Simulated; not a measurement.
# Na2CdTl, a composed functional: a self-consistent calculation at fixed positions

Program: an electronic-structure code (development build), plane waves with its own PAW datasets. The cell is a known structure type with other elements put in, then strained and with its atoms displaced. It was generated, and needn't be a real material.

## Input

Lengths are in Å, energies in eV and positions fractional. Keys for the starting density, mixing and convergence are left out.

```yaml
crystal:
  lattice:
    - [-0.216322, 3.731268, 3.554556]
    - [3.611744, -0.178593, 3.516826]
    - [3.561796, 3.64359, -0.128645]
  atoms:
    - { symbol: Na, position: [0.475086, 0.474489, 0.519572] }
    - { symbol: Cd, position: [0.74111, 0.742883, 0.73278] }
    - { symbol: Tl, position: [0.005591, 0.007567, 0.998371] }
    - { symbol: Na, position: [0.253165, 0.239772, 0.237671] }
kpoints:
  mp_grid: { grid: [3, 3, 3], shift: [0, 0, 0] }
magnetization:
  spin_polarized: false
scf:
  occupations: { method: fermi_dirac }
hamiltonian:
  pseudopotentials: { kind: paw }
  xc: { exchange: pbesol, correlation: pbesol, exx: { coeff: 0.418 } }
basis:
  ecutwfc: 420
```

## Result

The hybrid ran on the mesh above. Its free energy and density were then corrected to a 4×4×4 mesh, by adding the change that a PBEsol run showed between the two meshes.

- Free energy: -22551.0807 eV per cell, -5637.7702 eV per atom (its zero depends on the PAW datasets)
- Valence electrons: 51
- k-points at the start of the run: 14
- Spin: not polarised

Electrons near each atom are the smooth valence density's integral over a sphere (radii in Å: Na 1.40, Cd 1.40, Tl 1.40). The spheres may overlap, only waves up to 11 Å⁻¹ are summed, and the values aren't ionic charges.

| Atom | Electrons |
|---|---|
| Na 1 | 8.28 |
| Cd 2 | 18.66 |
| Tl 3 | 11.30 |
| Na 4 | 8.30 |

Long-wave Fourier components of the smooth valence density, as its integral over the cell times exp(-iG·r), in electrons:

| h k l | d, Å | Re | Im |
|---|---|---|---|
| 1 0 0 | 4.386 | 1.00 | 7.30 |
| 0 1 0 | 4.322 | 1.77 | 7.13 |
| 0 0 1 | 4.258 | 0.75 | 9.66 |
| 1 1 1 | 4.059 | 4.16 | -10.3 |
| 1 0 1 | 3.768 | -6.57 | -2.90 |
| 0 1 1 | 3.685 | -6.55 | -3.37 |
| 1 1 0 | 3.596 | -7.07 | -0.30 |
| 1 -1 0 | 2.735 | 31.4 | -0.32 |
| 0 1 -1 | 2.638 | 30.3 | 0.54 |
| 1 0 -1 | 2.636 | 30.3 | 0.21 |
| 2 1 1 | 2.567 | 29.1 | 5.26 |
| 1 1 2 | 2.545 | 29.1 | 5.00 |
| 1 2 1 | 2.515 | 28.6 | 5.53 |
| 1 -1 1 | 2.312 | -2.35 | 5.72 |

This state isn't known to be the ground state.
